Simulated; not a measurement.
# Pt2F4, a composed functional: a self-consistent calculation at fixed positions

Program: an electronic-structure code (development build), plane waves with its own PAW datasets. The cell is a known structure type with other elements put in, then strained and with its atoms displaced. It was generated, and needn't be a real material.

## Input

Lengths are in Å, energies in eV and positions fractional. Keys for the starting density, mixing and convergence are left out.

```yaml
crystal:
  lattice:
    - [4.800127, 0.059018, 0.018159]
    - [0.059018, 4.762864, 0.138966]
    - [0.012041, 0.092142, 3.276615]
  atoms:
    - { symbol: Pt, position: [0.043544, 0.022725, 0.996532] }
    - { symbol: Pt, position: [0.492211, 0.466245, 0.526624] }
    - { symbol: F, position: [0.302925, 0.297303, 0.015666] }
    - { symbol: F, position: [0.187474, 0.841382, 0.471943] }
    - { symbol: F, position: [0.678712, 0.709311, 0.976523] }
    - { symbol: F, position: [0.706487, 0.17241, 0.491478] }
kpoints:
  mp_grid: { grid: [2, 2, 4], shift: [0, 0, 0] }
magnetization:
  spin_polarized: false
scf:
  occupations: { method: fermi_dirac }
hamiltonian:
  pseudopotentials: { kind: paw }
  xc: { exchange: pbe, correlation: pbe, exx: { coeff: 0.128 } }
basis:
  ecutwfc: 420
```

## Result

The hybrid ran on the mesh above. Its free energy and density were then corrected to a 4×4×6 mesh, by adding the change that a PBE run showed between the two meshes.

- Free energy: -28266.8142 eV per cell, -4711.1357 eV per atom (its zero depends on the PAW datasets)
- Valence electrons: 64
- k-points at the start of the run: 12
- Spin: not polarised

Electrons near each atom are the smooth valence density's integral over a sphere (radii in Å: Pt 1.40, F 0.96). The spheres may overlap, only waves up to 11 Å⁻¹ are summed, and the values aren't ionic charges.

| Atom | Electrons |
|---|---|
| Pt 1 | 17.40 |
| Pt 2 | 17.57 |
| F 3 | 6.90 |
| F 4 | 6.83 |
| F 5 | 6.68 |
| F 6 | 6.90 |

Long-wave Fourier components of the smooth valence density, as its integral over the cell times exp(-iG·r), in electrons:

| h k l | d, Å | Re | Im |
|---|---|---|---|
| 1 0 0 | 4.799 | -4.60 | -4.54 |
| 0 1 0 | 4.756 | 3.17 | -5.21 |
| 1 1 0 | 3.420 | 23.3 | 0.74 |
| 1 -1 0 | 3.338 | 25.7 | -5.99 |
| 0 0 1 | 3.272 | 0.22 | 1.13 |
| 0 1 1 | 2.771 | 11.2 | -1.05 |
| 1 0 1 | 2.712 | 13.2 | -4.57 |
| 1 0 -1 | 2.696 | 16.2 | -0.75 |
| 0 1 -1 | 2.627 | 11.3 | 2.97 |
| 1 1 1 | 2.420 | -15.0 | -8.08 |
| 2 0 0 | 2.400 | 1.77 | -10.2 |
| 1 -1 -1 | 2.380 | 16.6 | 1.29 |
| 0 2 0 | 2.378 | 3.43 | 1.82 |
| 1 1 -1 | 2.312 | -15.4 | -8.34 |

This state isn't known to be the ground state.
